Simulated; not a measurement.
# Na2TbSi2, RPBE: a self-consistent calculation at fixed positions

Program: an electronic-structure code (development build), plane waves with its own PAW datasets. The cell is a known structure type with other elements put in, then strained and with its atoms displaced. It was generated, and needn't be a real material.

## Input

Lengths are in Å, energies in eV and positions fractional. Keys for the starting density, mixing and convergence are left out.

```yaml
crystal:
  lattice:
    - [-0.001633, 4.390853, 0.00041]
    - [4.388146, -0.001633, 0.000222]
    - [2.192997, 2.19413, -5.134692]
  atoms:
    - { symbol: Na, position: [0.794747, 0.197635, 0.52412] }
    - { symbol: Na, position: [0.215509, 0.754501, 0.498033] }
    - { symbol: Tb, position: [0.956638, 0.983017, 0.003939] }
    - { symbol: Si, position: [0.29241, 0.445408, 0.280831] }
    - { symbol: Si, position: [0.615932, 0.681472, 0.728631] }
kpoints:
  mp_grid: { grid: [5, 5, 4], shift: [0.0, 0.5, 0.0] }
magnetization:
  spin_polarized: false
scf:
  occupations: { method: fermi_dirac }
  lower_state_search: "off"
hamiltonian:
  pseudopotentials: { kind: paw }
  xc: rpbe
basis:
  ecutwfc: 420
```

## Result

- Free energy: -14200.2712 eV per cell, -2840.0542 eV per atom (its zero depends on the PAW datasets)
- Energy extrapolated to zero smearing: -14199.8299 eV per cell
- Valence electrons: 45
- k-points at the start of the run: 51
- Spin: not polarised

Electrons near each atom are the smooth valence density's integral over a sphere (radii in Å: Na 1.40, Tb 1.40, Si 1.40). The spheres may overlap, only waves up to 11 Å⁻¹ are summed, and the values aren't ionic charges.

| Atom | Electrons |
|---|---|
| Na 1 | 9.06 |
| Na 2 | 8.96 |
| Tb 3 | 16.79 |
| Si 4 | 3.28 |
| Si 5 | 3.25 |

Long-wave Fourier components of the smooth valence density, as its integral over the cell times exp(-iG·r), in electrons:

| h k l | d, Å | Re | Im |
|---|---|---|---|
| 0 0 1 | 5.135 | -1.00 | 0.74 |
| 1 0 0 | 4.038 | 15.1 | 3.01 |
| 1 0 1 | 4.037 | 5.78 | 3.12 |
| 0 1 0 | 4.035 | 13.7 | 3.16 |
| 0 1 1 | 4.035 | 10.5 | 2.02 |
| 1 -1 0 | 3.105 | 1.41 | 5.56 |
| 1 1 1 | 3.103 | 0.18 | 3.15 |
| 1 0 -1 | 2.700 | 9.57 | 3.56 |
| 1 0 2 | 2.700 | 16.5 | 1.78 |
| 0 1 -1 | 2.699 | 8.58 | 0.19 |
| 0 1 2 | 2.699 | 12.2 | -0.08 |
| 1 -1 -1 | 2.657 | 21.6 | 0.28 |
| 1 -1 1 | 2.657 | 21.1 | -1.12 |
| 1 1 0 | 2.656 | 21.8 | 5.40 |

This state isn't known to be the ground state.
